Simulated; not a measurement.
# F6Pd2O2K2, PBEsol: a self-consistent calculation at fixed positions

Program: an electronic-structure code (development build), plane waves with its own PAW datasets. The cell is a slab in vacuum. It was generated, and needn't be a real material.

## Input

Lengths are in Å, energies in eV and positions fractional. Keys for the starting density, mixing and convergence are left out.

```yaml
crystal:
  lattice:
    - [7.477087, 0.0, 0.0]
    - [-1.237254, 4.36531, 0.0]
    - [0.0, 0.0, 22.07588666]
  atoms:
    - { symbol: F, position: [0.411975, 0.491402, 0.53277961] }
    - { symbol: F, position: [0.626508, 0.569664, 0.3850355] }
    - { symbol: Pd, position: [0.224624, 0.15469, 0.55379034] }
    - { symbol: Pd, position: [0.825106, 0.975386, 0.40814888] }
    - { symbol: F, position: [0.229793, 0.093341, 0.47081629] }
    - { symbol: F, position: [0.853186, 0.043986, 0.6149645] }
    - { symbol: O, position: [0.435569, 0.042317, 0.56699723] }
    - { symbol: O, position: [0.623464, 0.088726, 0.42264998] }
    - { symbol: K, position: [0.290234, 0.66164, 0.40250469] }
    - { symbol: K, position: [0.7552, 0.454435, 0.54989982] }
    - { symbol: F, position: [0.108477, 0.757276, 0.576681] }
    - { symbol: F, position: [0.969052, 0.360035, 0.43060813] }
  symmetry: { detect: false, time_reversal: true }
kpoints:
  mp_grid: { grid: [3, 4, 1], shift: [0.5, 0.0, 0.0] }
magnetization:
  spin_polarized: true
scf:
  occupations: { method: fermi_dirac }
  lower_state_search: "off"
hamiltonian:
  pseudopotentials: { kind: paw }
  xc: pbesol
efield:
  axis: 3
  dipole_correction: true
  amplitude: -0.191
basis:
  ecutwfc: 420
```

## Result

- Free energy: -22758.3890 eV per cell, -1896.5324 eV per atom (its zero depends on the PAW datasets)
- Energy extrapolated to zero smearing: -22758.2427 eV per cell
- Valence electrons: 108
- k-points at the start of the run: 7
- Spin: collinear
- Total spin moment of the cell: about 3.0 μB

Electrons near each atom are the smooth valence density's integral over a sphere (radii in Å: F 0.96, Pd 1.40, O 0.95, K 1.40). The spheres may overlap, only waves up to 11 Å⁻¹ are summed, and the values aren't ionic charges. The spin moments are the program's own, from other spheres that don't overlap.

| Atom | Electrons | Spin moment, μB |
|---|---|---|
| F 1 | 6.72 | 0.07 |
| F 2 | 6.60 | 0.08 |
| Pd 3 | 18.19 | 0.31 |
| Pd 4 | 17.78 | 0.27 |
| F 5 | 6.70 | 0.08 |
| F 6 | 6.53 | 0.22 |
| O 7 | 5.39 | 0.73 |
| O 8 | 5.46 | 0.64 |
| K 9 | 7.83 | 0.00 |
| K 10 | 7.83 | 0.00 |
| F 11 | 6.70 | 0.02 |
| F 12 | 6.72 | 0.01 |

Long-wave Fourier components of the smooth valence density, as its integral over the cell times exp(-iG·r), in electrons:

| h k l | d, Å | Re | Im |
|---|---|---|---|
| 0 0 1 | 22.076 | -94.8 | -5.91 |
| 0 0 2 | 11.038 | 60.2 | 7.68 |
| 0 0 3 | 7.359 | -17.2 | -3.32 |
| 1 0 0 | 7.194 | 5.24 | -2.12 |
| 1 0 1 | 6.840 | 6.77 | 7.05 |
| 1 0 -1 | 6.840 | -15.1 | 2.89 |
| 1 0 2 | 6.027 | -17.8 | -13.7 |
| 1 0 -2 | 6.027 | 20.5 | -9.93 |
| 0 0 4 | 5.519 | -19.9 | -6.07 |
| 1 0 3 | 5.144 | 25.1 | 17.0 |
| 1 0 -3 | 5.144 | -20.3 | 19.9 |
| 0 0 5 | 4.415 | 41.0 | 16.9 |
| 1 0 4 | 4.379 | -26.9 | -14.2 |
| 1 0 -4 | 4.379 | 15.1 | -27.4 |

This state isn't known to be the ground state.
